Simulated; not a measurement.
# TiNi, PBE: a self-consistent calculation at fixed positions

Program: an electronic-structure code (development build), plane waves with its own PAW datasets. The cell is a known structure type with other elements put in, then strained and with its atoms displaced. It was generated, and needn't be a real material.

## Input

Lengths are in Å, energies in eV and positions fractional. Keys for the starting density, mixing and convergence are left out.

```yaml
crystal:
  lattice:
    - [3.127217, 0.033066, 0.077305]
    - [0.033066, 2.856786, -0.02937]
    - [0.077305, -0.02937, 2.938569]
  atoms:
    - { symbol: Ti, position: [0.481023, 0.508945, 0.48952] }
    - { symbol: Ni, position: [0.988042, 0.968854, 0.008785] }
kpoints:
  mp_grid: { grid: [6, 6, 6], shift: [0.5, 0.0, 0.0] }
magnetization:
  spin_polarized: false
scf:
  occupations: { method: fermi_dirac }
  lower_state_search: "off"
hamiltonian:
  pseudopotentials: { kind: paw }
  xc: pbe
basis:
  ecutwfc: 420
```

## Result

- Free energy: -8340.0811 eV per cell, -4170.0405 eV per atom (its zero depends on the PAW datasets)
- Energy extrapolated to zero smearing: -8340.0369 eV per cell
- Valence electrons: 30
- k-points at the start of the run: 108
- Spin: not polarised

Electrons near each atom are the smooth valence density's integral over a sphere (radii in Å: Ti 1.40, Ni 1.38). The spheres may overlap, only waves up to 11 Å⁻¹ are summed, and the values aren't ionic charges.

| Atom | Electrons |
|---|---|
| Ti 1 | 11.19 |
| Ni 2 | 17.94 |

Long-wave Fourier components of the smooth valence density, as its integral over the cell times exp(-iG·r), in electrons:

| h k l | d, Å | Re | Im |
|---|---|---|---|
| 1 0 0 | 3.123 | 6.36 | 0.14 |
| 0 0 1 | 2.935 | 6.32 | -1.23 |
| 0 1 0 | 2.856 | 6.07 | 3.00 |
| 1 0 1 | 2.196 | 16.5 | 1.21 |
| 1 1 0 | 2.132 | 15.7 | 3.26 |
| 1 0 -1 | 2.086 | 15.7 | 1.67 |
| 1 -1 0 | 2.084 | 15.7 | -0.42 |
| 0 1 -1 | 2.069 | 15.3 | 2.06 |
| 0 1 1 | 2.026 | 15.3 | 1.53 |
| 1 1 1 | 1.741 | 5.01 | 1.45 |
| 1 -1 1 | 1.740 | 5.16 | -2.54 |
| 1 1 -1 | 1.710 | 4.65 | 2.88 |
| 1 -1 -1 | 1.661 | 5.04 | -0.96 |
| 2 0 0 | 1.562 | 11.3 | 1.99 |

This state isn't known to be the ground state.
